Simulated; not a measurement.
# Li2Be2B2O6, a composed functional: a self-consistent calculation at fixed positions

Program: an electronic-structure code (development build), plane waves with its own PAW datasets. The cell is strained, with displaced atoms. It was generated, and needn't be a real material.

## Input

Lengths are in Å, energies in eV and positions fractional. Keys for the starting density, mixing and convergence are left out.

```yaml
crystal:
  lattice:
    - [4.567077, 0.036479, -0.079676]
    - [2.273797, 4.193105, -0.120938]
    - [1.715876, 1.425856, 5.2733]
  atoms:
    - { symbol: Li, position: [0.742895, 0.130941, 0.163678] }
    - { symbol: Li, position: [0.250967, 0.8814, 0.84061] }
    - { symbol: Be, position: [0.359368, 0.741338, 0.338848] }
    - { symbol: Be, position: [0.644937, 0.267755, 0.64576] }
    - { symbol: B, position: [0.070251, 0.419431, 0.265615] }
    - { symbol: B, position: [0.932192, 0.591461, 0.730132] }
    - { symbol: O, position: [0.122057, 0.698807, 0.196307] }
    - { symbol: O, position: [0.871788, 0.314039, 0.797002] }
    - { symbol: O, position: [0.322709, 0.11047, 0.255307] }
    - { symbol: O, position: [0.679972, 0.904928, 0.739676] }
    - { symbol: O, position: [0.258491, 0.576537, 0.669092] }
    - { symbol: O, position: [0.736797, 0.426877, 0.335041] }
kpoints:
  mp_grid: { grid: [5, 5, 4], shift: [0.0, 0.5, 0.0] }
magnetization:
  spin_polarized: false
scf:
  occupations: { method: fermi_dirac, width: 0.1449 }
  lower_state_search: "off"
hamiltonian:
  pseudopotentials: { kind: paw }
  xc: { exchange: { pbe: 0.33, b88: 0.67 }, correlation: lyp }
basis:
  ecutwfc: 420
```

## Result

- Free energy: -4338.1942 eV per cell, -361.5162 eV per atom (its zero depends on the PAW datasets)
- Energy extrapolated to zero smearing: -4338.1942 eV per cell
- Valence electrons: 52
- k-points at the start of the run: 51
- Spin: not polarised

Electrons near each atom are the smooth valence density's integral over a sphere (radii in Å: Li 1.40, Be 1.31, B 1.15, O 0.95). The spheres may overlap, only waves up to 11 Å⁻¹ are summed, and the values aren't ionic charges.

| Atom | Electrons |
|---|---|
| Li 1 | 3.78 |
| Li 2 | 3.71 |
| Be 3 | 4.09 |
| Be 4 | 4.36 |
| B 5 | 5.09 |
| B 6 | 5.14 |
| O 7 | 5.96 |
| O 8 | 5.95 |
| O 9 | 5.96 |
| O 10 | 5.95 |
| O 11 | 5.97 |
| O 12 | 5.96 |

Long-wave Fourier components of the smooth valence density, as its integral over the cell times exp(-iG·r), in electrons:

| h k l | d, Å | Re | Im |
|---|---|---|---|
| 0 0 1 | 5.329 | -1.91 | 0.08 |
| 0 1 0 | 4.055 | -4.50 | -0.19 |
| 1 0 0 | 3.954 | 3.83 | 0.17 |
| 1 1 1 | 3.772 | -1.55 | 0.12 |
| 1 1 0 | 3.747 | 1.52 | 0.48 |
| 0 1 1 | 3.677 | 1.01 | 0.14 |
| 1 0 1 | 3.427 | -2.71 | -0.23 |
| 1 0 -1 | 2.972 | 7.35 | -0.61 |
| 0 1 -1 | 2.910 | 7.83 | 0.14 |
| 1 1 2 | 2.674 | 17.0 | -0.33 |
| 0 0 2 | 2.664 | -23.1 | -0.48 |
| 1 1 -1 | 2.648 | 1.57 | 0.02 |
| 0 1 2 | 2.520 | 5.37 | 0.03 |
| 1 0 2 | 2.379 | -7.58 | -0.30 |

This state isn't known to be the ground state.
